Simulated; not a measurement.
# Ta2C2, PBE with spin-orbit coupling: a self-consistent calculation at fixed positions

Program: an electronic-structure code (development build), plane waves with its own PAW datasets. The cell is strained, with displaced atoms. It was generated, and needn't be a real material.

## Input

Lengths are in Å, energies in eV and positions fractional. Keys for the starting density, mixing and convergence are left out.

```yaml
crystal:
  lattice:
    - [-2.308274, 4.54971, 2.257231]
    - [2.337141, 0.008008, 2.270081]
    - [2.291906, 2.240049, 0.053243]
  atoms:
    - { symbol: Ta, position: [0.018825, 0.968355, 0.98433] }
    - { symbol: Ta, position: [0.502144, 0.545889, 0.952024] }
    - { symbol: C, position: [0.240697, 0.746492, 0.499759] }
    - { symbol: C, position: [0.758304, 0.22349, 0.514904] }
kpoints:
  mp_grid: { grid: [4, 7, 7], shift: [0.0, 0.0, 0.5] }
magnetization:
  noncollinear: true
  spin_orbit: true
scf:
  occupations: { method: fermi_dirac, width: 0.0579 }
hamiltonian:
  pseudopotentials: { kind: paw_fr }
  xc: pbe
basis:
  ecutwfc: 420
```

## Result

- Free energy: -20413.4818 eV per cell, -5103.3704 eV per atom (its zero depends on the PAW datasets)
- Energy extrapolated to zero smearing: -20413.4744 eV per cell
- Valence electrons: 34
- k-points at the start of the run: 99
- Spin: spinor wavefunctions, with every site's spin moment under 0.01 μB

Electrons near each atom are the smooth valence density's integral over a sphere (radii in Å: Ta 1.40, C 1.06). The spheres may overlap, only waves up to 11 Å⁻¹ are summed, and the values aren't ionic charges.

| Atom | Electrons |
|---|---|
| Ta 1 | 11.53 |
| Ta 2 | 11.43 |
| C 3 | 4.06 |
| C 4 | 3.96 |

Long-wave Fourier components of the smooth valence density, as its integral over the cell times exp(-iG·r), in electrons:

| h k l | d, Å | Re | Im |
|---|---|---|---|
| 1 0 0 | 5.250 | 0.30 | -1.06 |
| 0 1 1 | 2.784 | -0.37 | 1.70 |
| 0 1 0 | 2.716 | 0.46 | 2.88 |
| 1 0 1 | 2.691 | -0.21 | -1.75 |
| 1 1 1 | 2.647 | 6.90 | 0.78 |
| 1 -1 0 | 2.633 | 6.47 | 0.16 |
| 2 0 0 | 2.625 | 6.75 | -1.49 |
| 0 0 1 | 2.565 | 6.41 | 2.33 |
| 1 -1 -1 | 2.307 | 12.0 | -2.09 |
| 2 0 1 | 2.255 | 11.6 | 0.45 |
| 1 1 0 | 2.239 | 11.5 | -0.60 |
| 2 -1 0 | 2.106 | -0.77 | -2.59 |
| 2 1 1 | 2.090 | -0.23 | 0.28 |
| 1 0 -1 | 2.047 | 0.08 | 0.35 |

This state isn't known to be the ground state.
